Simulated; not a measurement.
# F12K2Nb2, a composed functional: a self-consistent calculation at fixed positions

Program: an electronic-structure code (development build), plane waves with its own PAW datasets. The cell is strained, with displaced atoms. It was generated, and needn't be a real material.

## Input

Lengths are in Å, energies in eV and positions fractional. Keys for the starting density, mixing and convergence are left out.

```yaml
crystal:
  lattice:
    - [4.95078, -0.007034, -0.114653]
    - [-0.007034, 5.01374, -0.069741]
    - [-0.222444, -0.135308, 9.797306]
  atoms:
    - { symbol: F, position: [0.287584, 0.121336, 0.106357] }
    - { symbol: F, position: [0.132264, 0.719566, 0.890559] }
    - { symbol: F, position: [0.725556, 0.887317, 0.099839] }
    - { symbol: F, position: [0.866216, 0.289036, 0.893845] }
    - { symbol: F, position: [0.726949, 0.139002, 0.60723] }
    - { symbol: F, position: [0.87874, 0.717651, 0.389597] }
    - { symbol: F, position: [0.282513, 0.878087, 0.611632] }
    - { symbol: F, position: [0.124189, 0.287868, 0.389182] }
    - { symbol: F, position: [0.290889, 0.711355, 0.258777] }
    - { symbol: F, position: [0.706476, 0.693935, 0.746027] }
    - { symbol: F, position: [0.718579, 0.285797, 0.247237] }
    - { symbol: F, position: [0.291703, 0.293818, 0.748877] }
    - { symbol: K, position: [0.509298, 0.489469, 0.002874] }
    - { symbol: K, position: [0.494409, 0.50116, 0.496257] }
    - { symbol: Nb, position: [0.987736, 0.000464, 0.243578] }
    - { symbol: Nb, position: [0.998187, 0.996755, 0.746361] }
kpoints:
  mp_grid: { grid: [4, 4, 2], shift: [0.0, 0.5, 0.0] }
magnetization:
  spin_polarized: false
scf:
  occupations: { method: fermi_dirac }
  lower_state_search: "off"
hamiltonian:
  pseudopotentials: { kind: paw }
  xc: { exchange: { pbe: 0.79, b88: 0.21 }, correlation: pbe }
basis:
  ecutwfc: 420
```

## Result

- Free energy: -21903.9185 eV per cell, -1368.9949 eV per atom (its zero depends on the PAW datasets)
- Energy extrapolated to zero smearing: -21903.9185 eV per cell
- Valence electrons: 128
- k-points at the start of the run: 16
- Spin: not polarised

Electrons near each atom are the smooth valence density's integral over a sphere (radii in Å: F 0.96, K 1.40, Nb 1.40). The spheres may overlap, only waves up to 11 Å⁻¹ are summed, and the values aren't ionic charges.

| Atom | Electrons |
|---|---|
| F 1 | 6.64 |
| F 2 | 6.65 |
| F 3 | 6.69 |
| F 4 | 6.64 |
| F 5 | 6.66 |
| F 6 | 6.64 |
| F 7 | 6.65 |
| F 8 | 6.67 |
| F 9 | 6.66 |
| F 10 | 6.65 |
| F 11 | 6.69 |
| F 12 | 6.65 |
| K 13 | 7.93 |
| K 14 | 7.93 |
| Nb 15 | 11.25 |
| Nb 16 | 11.07 |

Long-wave Fourier components of the smooth valence density, as its integral over the cell times exp(-iG·r), in electrons:

| h k l | d, Å | Re | Im |
|---|---|---|---|
| 0 0 1 | 9.787 | 0.21 | -0.07 |
| 0 1 0 | 5.012 | 10.6 | -1.04 |
| 1 0 0 | 4.947 | 11.7 | 1.07 |
| 0 0 2 | 4.893 | -19.5 | -0.70 |
| 0 1 -1 | 4.512 | 1.41 | 0.02 |
| 1 0 -1 | 4.499 | -0.90 | 1.78 |
| 0 1 1 | 4.412 | 0.81 | -1.65 |
| 1 0 1 | 4.335 | 0.22 | 0.57 |
| 1 0 -2 | 3.562 | -19.8 | -19.0 |
| 0 1 -2 | 3.551 | -15.9 | 21.9 |
| 1 -1 0 | 3.527 | 19.9 | -0.51 |
| 1 1 0 | 3.514 | 23.1 | 0.42 |
| 0 1 2 | 3.454 | -18.4 | -22.7 |
| 1 0 2 | 3.402 | -16.8 | 19.4 |

This state isn't known to be the ground state.
